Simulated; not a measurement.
# Rh5W5, PBE: a self-consistent calculation at fixed positions

Program: an electronic-structure code (development build), plane waves with its own PAW datasets. The system is an isolated atom, molecule or cluster in a periodic box.

## Input

Lengths are in Å, energies in eV and positions fractional. Keys for the starting density, mixing and convergence are left out.

```yaml
crystal:
  lattice:
    - [14.380152, 0.0, 0.0]
    - [0.0, 14.471227, 0.0]
    - [0.0, 0.0, 13.286049]
  atoms:
    - { symbol: Rh, position: [0.645471096, 0.410444196, 0.355957399] }
    - { symbol: W, position: [0.426920049, 0.651641661, 0.367820228] }
    - { symbol: W, position: [0.671125339, 0.58203745, 0.447506166] }
    - { symbol: Rh, position: [0.508420577, 0.673195133, 0.553577006] }
    - { symbol: W, position: [0.563033754, 0.522650477, 0.642536165] }
    - { symbol: W, position: [0.328874661, 0.389799448, 0.457121282] }
    - { symbol: W, position: [0.576712345, 0.326804867, 0.535864581] }
    - { symbol: Rh, position: [0.331067558, 0.564792698, 0.522899238] }
    - { symbol: Rh, position: [0.509904678, 0.489309534, 0.468128945] }
    - { symbol: Rh, position: [0.416631466, 0.415483869, 0.644042601] }
kpoints:
  mp_grid: { grid: [1, 1, 1], shift: [0.0, 0.0, 0.0] }
magnetization:
  spin_polarized: false
scf:
  occupations: { method: fermi_dirac }
  lower_state_search: "off"
hamiltonian:
  pseudopotentials: { kind: paw }
  xc: pbe
total_charge: 1
basis:
  ecutwfc: 420
```

## Result

- Free energy: -83896.7270 eV per cell, -8389.6727 eV per atom (its zero depends on the PAW datasets)
- Energy extrapolated to zero smearing: -83896.1508 eV per cell
- Valence electrons: 154
- k-points at the start of the run: 1
- Spin: not polarised

Electrons near each atom are the smooth valence density's integral over a sphere (radii in Å: Rh 1.40, W 1.40). The spheres may overlap, only waves up to 11 Å⁻¹ are summed, and the values aren't ionic charges.

| Atom | Electrons |
|---|---|
| Rh 1 | 15.86 |
| W 2 | 11.87 |
| W 3 | 11.88 |
| Rh 4 | 15.94 |
| W 5 | 12.10 |
| W 6 | 11.88 |
| W 7 | 11.87 |
| Rh 8 | 15.87 |
| Rh 9 | 16.20 |
| Rh 10 | 15.93 |

Long-wave Fourier components of the smooth valence density, as its integral over the cell times exp(-iG·r), in electrons:

| h k l | d, Å | Re | Im |
|---|---|---|---|
| 0 1 0 | 14.471 | -117 | 1.91 |
| 1 0 0 | 14.380 | -115 | -2.31 |
| 0 0 1 | 13.286 | -125 | 0.31 |
| 1 1 0 | 10.200 | 89.9 | -1.91 |
| 1 -1 0 | 10.200 | 81.8 | 6.24 |
| 0 1 1 | 9.787 | 96.7 | -4.74 |
| 0 1 -1 | 9.787 | 91.6 | -2.49 |
| 1 0 1 | 9.759 | 102 | -1.77 |
| 1 0 -1 | 9.759 | 82.5 | 10.5 |
| 1 1 1 | 8.091 | -83.6 | -1.45 |
| 1 1 -1 | 8.091 | -56.9 | 1.52 |
| 1 -1 1 | 8.091 | -71.8 | 3.46 |
| 1 -1 -1 | 8.091 | -59.7 | -21.5 |
| 0 2 0 | 7.236 | 41.5 | 2.35 |

This state isn't known to be the ground state.
